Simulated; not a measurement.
# Co8N2, PBE +U: a self-consistent calculation at fixed positions

Program: an electronic-structure code (development build), plane waves with its own PAW datasets. The cell is a known structure type with other elements put in, at an estimated volume. It was generated, and needn't be a real material.

## Input

Lengths are in Å, energies in eV and positions fractional. Keys for the starting density, mixing and convergence are left out.

```yaml
crystal:
  lattice:
    - [3.725286, 0.0, 3.725286]
    - [0.0, 3.725286, 0.0]
    - [3.725286, 0.0, -3.725286]
  atoms:
    - { symbol: Co, position: [0.265, 0.265, 0.0], spin: 3.0 }
    - { symbol: Co, position: [0.765, 0.265, 0.5], spin: 3.0 }
    - { symbol: Co, position: [0.0, 0.735, 0.265], spin: 3.0 }
    - { symbol: Co, position: [0.5, 0.735, 0.765], spin: 3.0 }
    - { symbol: Co, position: [0.0, 0.735, 0.735], spin: 3.0 }
    - { symbol: Co, position: [0.5, 0.735, 0.235], spin: 3.0 }
    - { symbol: Co, position: [0.235, 0.265, 0.5], spin: 3.0 }
    - { symbol: Co, position: [0.735, 0.265, 0.0], spin: 3.0 }
    - { symbol: "N", position: [0.0, 0.0, 0.0], spin: 0.0 }
    - { symbol: "N", position: [0.5, 0.0, 0.5], spin: 0.0 }
kpoints:
  mp_grid: { grid: [4, 5, 4], shift: [0.0, 0.5, 0.0] }
magnetization:
  spin_polarized: true
scf:
  occupations: { method: fermi_dirac, width: 0.0535 }
hamiltonian:
  pseudopotentials: { kind: paw }
  xc: pbe
  hubbard:
    projectors: all-electron-ortho-atomic
    sites: [{ species: Co, l: d, u_eff: 2.91 }]
basis:
  ecutwfc: 420
```

## Result

- Free energy: -41757.9214 eV per cell, -4175.7921 eV per atom (its zero depends on the PAW datasets)
- Energy extrapolated to zero smearing: -41757.9030 eV per cell
- Valence electrons: 146
- k-points at the start of the run: 42 (the crystal's symmetry wasn't imposed)
- Spin: collinear
- Total spin moment of the cell: about 10.3 μB

Electrons near each atom are the smooth valence density's integral over a sphere (radii in Å: Co 1.39, N 1.02). The spheres may overlap, only waves up to 11 Å⁻¹ are summed, and the values aren't ionic charges. The spin moments are the program's own, from other spheres that don't overlap.

| Atom | Electrons | Spin moment, μB |
|---|---|---|
| Co 1 | 17.34 | 1.21 |
| Co 2 | 17.34 | 1.21 |
| Co 3 | 17.34 | 1.21 |
| Co 4 | 17.34 | 1.21 |
| Co 5 | 17.34 | 1.21 |
| Co 6 | 17.34 | 1.21 |
| Co 7 | 17.34 | 1.21 |
| Co 8 | 17.34 | 1.21 |
| N 9 | 5.49 | -0.03 |
| N 10 | 5.49 | -0.03 |

Long-wave Fourier components of the smooth valence density, as its integral over the cell times exp(-iG·r), in electrons:

| h k l | d, Å | Re | Im |
|---|---|---|---|
| 0 1 0 | 3.725 | -2.86 | 0.00 |
| 1 0 1 | 3.725 | -2.86 | 0.00 |
| 1 0 -1 | 3.725 | -2.86 | 0.00 |
| 0 0 2 | 2.634 | 6.78 | 0.00 |
| 1 1 1 | 2.634 | 6.78 | 0.00 |
| 1 1 -1 | 2.634 | 6.78 | 0.00 |
| 1 -1 1 | 2.634 | 6.78 | 0.00 |
| 1 -1 -1 | 2.634 | 6.78 | 0.00 |
| 2 0 0 | 2.634 | 6.78 | 0.00 |
| 0 1 2 | 2.151 | 4.65 | -80.0 |
| 0 1 -2 | 2.151 | 4.65 | -80.0 |
| 2 1 0 | 2.151 | 4.65 | 80.0 |
| 2 -1 0 | 2.151 | 4.65 | -80.0 |
| 0 2 0 | 1.863 | -67.0 | 0.00 |

This state isn't known to be the ground state.
